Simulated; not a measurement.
# Th4, r2SCAN: a self-consistent calculation at fixed positions

Program: an electronic-structure code (development build), plane waves with its own PAW datasets. The cell is a known structure type with other elements put in, at an estimated volume. It was generated, and needn't be a real material.

## Input

Lengths are in Å, energies in eV and positions fractional. Keys for the starting density, mixing and convergence are left out.

```yaml
crystal:
  lattice:
    - [1.828492, 3.167038, 0.0]
    - [-1.828492, 3.167038, 0.0]
    - [0.0, 0.0, 11.796248]
  atoms:
    - { symbol: Th, position: [0.0, 0.0, 0.0] }
    - { symbol: Th, position: [0.0, 0.0, 0.5] }
    - { symbol: Th, position: [0.33333, 0.33334, 0.75] }
    - { symbol: Th, position: [0.66666, 0.66667, 0.25] }
kpoints:
  mp_grid: { grid: [6, 6, 2], shift: [0.0, 0.0, 0.5] }
magnetization:
  spin_polarized: false
scf:
  occupations: { method: cold, width: 0.0183 }
  lower_state_search: "off"
hamiltonian:
  pseudopotentials: { kind: paw }
  xc: r2scan
basis:
  ecutwfc: 500
```

## Result

- Free energy: -52978.1826 eV per cell, -13244.5456 eV per atom (its zero depends on the PAW datasets)
- Energy extrapolated to zero smearing: -52978.1829 eV per cell
- Valence electrons: 48
- k-points at the start of the run: 7
- Spin: not polarised

Electrons near each atom are the smooth valence density's integral over a sphere (radii in Å: Th 1.40). The spheres may overlap, only waves up to 11 Å⁻¹ are summed, and the values aren't ionic charges.

| Atom | Electrons |
|---|---|
| Th 1 | 8.57 |
| Th 2 | 8.57 |
| Th 3 | 8.56 |
| Th 4 | 8.56 |

Long-wave Fourier components of the smooth valence density, as its integral over the cell times exp(-iG·r), in electrons:

| h k l | d, Å | Re | Im |
|---|---|---|---|
| 0 0 2 | 5.898 | 0.02 | 0.00 |
| 1 1 0 | 3.167 | 4.14 | 0.00 |
| 0 1 0 | 3.167 | 4.14 | 0.00 |
| 1 0 0 | 3.167 | 4.14 | 0.00 |
| 0 1 1 | 3.059 | 6.70 | 0.00 |
| 0 1 -1 | 3.059 | -6.70 | 0.00 |
| 1 0 1 | 3.059 | 6.70 | 0.00 |
| 1 0 -1 | 3.059 | -6.70 | 0.00 |
| 1 1 1 | 3.059 | -6.70 | 0.00 |
| 1 1 -1 | 3.059 | 6.70 | 0.00 |
| 0 0 4 | 2.949 | 14.3 | 0.00 |
| 0 1 2 | 2.790 | 9.44 | 0.00 |
| 0 1 -2 | 2.790 | 9.44 | 0.00 |
| 1 0 2 | 2.790 | 9.44 | 0.00 |

This state isn't known to be the ground state.
